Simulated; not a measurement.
# Sr2InTaO6, r2SCAN: a self-consistent calculation at fixed positions

Program: an electronic-structure code (development build), plane waves with its own PAW datasets. The cell is strained, with displaced atoms. It was generated, and needn't be a real material.

## Input

Lengths are in Å, energies in eV and positions fractional. Keys for the starting density, mixing and convergence are left out.

```yaml
crystal:
  lattice:
    - [0.008066, 5.593105, 0.004162]
    - [5.645646, 0.008066, -0.116432]
    - [2.909399, 2.797635, -4.172625]
  atoms:
    - { symbol: Sr, position: [0.732795, 0.228687, 0.491667] }
    - { symbol: Sr, position: [0.278042, 0.719909, 0.519117] }
    - { symbol: In, position: [0.975244, 0.970494, 0.049612] }
    - { symbol: Ta, position: [0.483208, 0.502297, 0.016899] }
    - { symbol: O, position: [0.2331, 0.235851, 0.519296] }
    - { symbol: O, position: [0.720243, 0.787193, 0.499465] }
    - { symbol: O, position: [0.288954, 0.253764, 0.986693] }
    - { symbol: O, position: [0.236531, 0.739078, 0.988504] }
    - { symbol: O, position: [0.722961, 0.768719, 0.966976] }
    - { symbol: O, position: [0.736709, 0.30494, 0.032384] }
kpoints:
  mp_grid: { grid: [4, 4, 5], shift: [0.0, 0.5, 0.5] }
magnetization:
  spin_polarized: false
scf:
  occupations: { method: fermi_dirac }
  lower_state_search: "off"
hamiltonian:
  pseudopotentials: { kind: paw }
  xc: r2scan
basis:
  ecutwfc: 500
```

## Result

- Free energy: -26089.7032 eV per cell, -2608.9703 eV per atom (its zero depends on the PAW datasets)
- Energy extrapolated to zero smearing: -26089.7032 eV per cell
- Valence electrons: 82
- k-points at the start of the run: 40
- Spin: not polarised

Electrons near each atom are the smooth valence density's integral over a sphere (radii in Å: Sr 1.40, In 1.40, Ta 1.40, O 0.95). The spheres may overlap, only waves up to 11 Å⁻¹ are summed, and the values aren't ionic charges.

| Atom | Electrons |
|---|---|
| Sr 1 | 8.08 |
| Sr 2 | 8.05 |
| In 3 | 12.08 |
| Ta 4 | 12.58 |
| O 5 | 5.74 |
| O 6 | 5.86 |
| O 7 | 5.83 |
| O 8 | 5.87 |
| O 9 | 5.87 |
| O 10 | 5.88 |

Long-wave Fourier components of the smooth valence density, as the integral over the cell of the density times exp(-iG·r), in electrons:

| h k l | d, Å | Re | Im |
|---|---|---|---|
| 0 1 1 | 4.744 | -5.10 | 0.68 |
| 1 0 0 | 4.629 | -4.03 | 0.62 |
| 1 0 1 | 4.622 | 3.38 | -1.92 |
| 0 1 0 | 4.567 | 0.21 | 1.97 |
| 0 0 1 | 4.114 | 15.2 | -1.85 |
| 1 1 1 | 3.978 | 15.6 | -2.39 |
| 1 -1 0 | 3.966 | 15.7 | 3.41 |
| 1 1 2 | 2.900 | 12.0 | -4.96 |
| 1 -1 -1 | 2.899 | 13.9 | -3.85 |
| 1 1 0 | 2.821 | 12.4 | 3.89 |
| 0 2 1 | 2.821 | 13.8 | 2.82 |
| 1 -1 1 | 2.814 | 12.0 | -5.47 |
| 2 0 1 | 2.796 | 12.9 | 0.38 |
| 0 1 2 | 2.507 | -2.09 | -0.60 |

This state isn't known to be the ground state.
